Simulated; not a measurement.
# I4CdAl2, LDA: a self-consistent calculation at fixed positions

Program: an electronic-structure code (development build), plane waves with its own PAW datasets. The cell is a known structure type with other elements put in, then strained and with its atoms displaced. It was generated, and needn't be a real material.

## Input

Lengths are in Å, energies in eV and positions fractional. Keys for the starting density, mixing and convergence are left out.

```yaml
crystal:
  lattice:
    - [-0.101064, 6.563461, 0.041645]
    - [6.632849, -0.101064, 0.075356]
    - [3.189358, 3.188902, -6.451591]
  atoms:
    - { symbol: I, position: [0.382767, 0.364415, 0.76104] }
    - { symbol: I, position: [0.625834, 0.135044, 0.247836] }
    - { symbol: I, position: [0.862222, 0.855118, 0.76003] }
    - { symbol: I, position: [0.125334, 0.637548, 0.238364] }
    - { symbol: Cd, position: [0.990371, 0.965993, 0.98627] }
    - { symbol: Al, position: [0.730669, 0.246577, 0.513403] }
    - { symbol: Al, position: [0.520635, 0.547808, 0.988832] }
kpoints:
  mp_grid: { grid: [3, 3, 3], shift: [0.0, 0.0, 0.0] }
magnetization:
  spin_polarized: false
scf:
  occupations: { method: fermi_dirac }
  lower_state_search: "off"
hamiltonian:
  pseudopotentials: { kind: paw }
  xc: lda
basis:
  ecutwfc: 420
```

## Result

- Free energy: -38565.7155 eV per cell, -5509.3879 eV per atom (its zero depends on the PAW datasets)
- Energy extrapolated to zero smearing: -38565.6558 eV per cell
- Valence electrons: 94
- k-points at the start of the run: 14
- Spin: not polarised

Electrons near each atom are the smooth valence density's integral over a sphere (radii in Å: I 1.40, Cd 1.40, Al 1.40). The spheres may overlap, only waves up to 11 Å⁻¹ are summed, and the values aren't ionic charges.

| Atom | Electrons |
|---|---|
| I 1 | 15.10 |
| I 2 | 15.09 |
| I 3 | 15.23 |
| I 4 | 15.11 |
| Cd 5 | 18.78 |
| Al 6 | 1.87 |
| Al 7 | 1.98 |

Long-wave Fourier components of the smooth valence density, as its integral over the cell times exp(-iG·r), in electrons:

| h k l | d, Å | Re | Im |
|---|---|---|---|
| 0 0 1 | 6.508 | 21.3 | 1.76 |
| 0 1 0 | 5.964 | 15.1 | 3.03 |
| 1 0 0 | 5.890 | 14.2 | 4.46 |
| 0 1 1 | 5.852 | 14.1 | 7.19 |
| 1 0 1 | 5.827 | 14.9 | -1.13 |
| 1 -1 0 | 4.737 | 16.3 | -6.39 |
| 1 1 1 | 4.593 | 15.5 | 3.26 |
| 1 -1 1 | 3.843 | 18.2 | 47.2 |
| 1 -1 -1 | 3.817 | 17.2 | -51.7 |
| 1 1 0 | 3.799 | 15.8 | 51.7 |
| 1 1 2 | 3.708 | 15.3 | -41.1 |
| 0 1 -1 | 3.670 | 13.8 | 4.38 |
| 1 0 -1 | 3.642 | 15.7 | -0.47 |
| 1 0 2 | 3.597 | 13.7 | 1.93 |

This state isn't known to be the ground state.
